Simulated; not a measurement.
# Na2Os2F6, r2SCAN: a self-consistent calculation at fixed positions

Program: an electronic-structure code (development build), plane waves with its own PAW datasets. The cell is a known structure type with other elements put in, at an estimated volume. It was generated, and needn't be a real material.

## Input

Lengths are in Å, energies in eV and positions fractional. Keys for the starting density, mixing and convergence are left out.

```yaml
crystal:
  lattice:
    - [3.194165, 0.0, 0.0]
    - [1.597082, -5.19614, 0.0]
    - [0.0, 0.0, -7.592878]
  atoms:
    - { symbol: Na, position: [0.7457, 0.5086, 0.75] }
    - { symbol: Na, position: [0.2543, 0.4914, 0.25] }
    - { symbol: Os, position: [0.0, 0.0, 0.0] }
    - { symbol: Os, position: [0.0, 0.0, 0.5] }
    - { symbol: F, position: [0.0842, 0.8316, 0.75] }
    - { symbol: F, position: [0.9158, 0.1684, 0.25] }
    - { symbol: F, position: [0.6278, 0.7444, 0.0563] }
    - { symbol: F, position: [0.3722, 0.2556, 0.5563] }
    - { symbol: F, position: [0.3722, 0.2556, 0.9437] }
    - { symbol: F, position: [0.6278, 0.7444, 0.4437] }
kpoints:
  mp_grid: { grid: [6, 4, 3], shift: [0.0, 0.5, 0.0] }
magnetization:
  spin_polarized: false
scf:
  occupations: { method: fermi_dirac, width: 0.0288 }
  lower_state_search: "off"
hamiltonian:
  pseudopotentials: { kind: paw }
  xc: r2scan
basis:
  ecutwfc: 500
```

## Result

- Free energy: -30629.0094 eV per cell, -3062.9009 eV per atom (its zero depends on the PAW datasets)
- Energy extrapolated to zero smearing: -30629.0094 eV per cell
- Valence electrons: 92
- k-points at the start of the run: 24
- Spin: not polarised

Electrons near each atom are the smooth valence density's integral over a sphere (radii in Å: Na 1.40, Os 1.40, F 0.96). The spheres may overlap, only waves up to 11 Å⁻¹ are summed, and the values aren't ionic charges.

| Atom | Electrons |
|---|---|
| Na 1 | 8.27 |
| Na 2 | 8.27 |
| Os 3 | 14.83 |
| Os 4 | 14.83 |
| F 5 | 6.78 |
| F 6 | 6.78 |
| F 7 | 6.75 |
| F 8 | 6.75 |
| F 9 | 6.75 |
| F 10 | 6.75 |

Long-wave Fourier components of the smooth valence density, as its integral over the cell times exp(-iG·r), in electrons:

| h k l | d, Å | Re | Im |
|---|---|---|---|
| 0 1 0 | 5.196 | 15.7 | 0.00 |
| 0 1 1 | 4.288 | -2.99 | 0.00 |
| 0 1 -1 | 4.288 | 2.99 | 0.00 |
| 0 0 2 | 3.796 | 13.7 | 0.00 |
| 0 1 2 | 3.065 | 25.9 | 0.00 |
| 0 1 -2 | 3.065 | 25.9 | 0.00 |
| 1 0 0 | 3.053 | 12.5 | 0.00 |
| 1 1 0 | 3.053 | 12.5 | 0.00 |
| 1 0 1 | 2.833 | -2.41 | 0.00 |
| 1 0 -1 | 2.833 | 2.41 | 0.00 |
| 1 1 1 | 2.833 | 2.41 | 0.00 |
| 1 1 -1 | 2.833 | -2.41 | 0.00 |
| 0 2 0 | 2.598 | 2.71 | 0.00 |
| 0 2 1 | 2.458 | -7.24 | 0.00 |

This state isn't known to be the ground state.
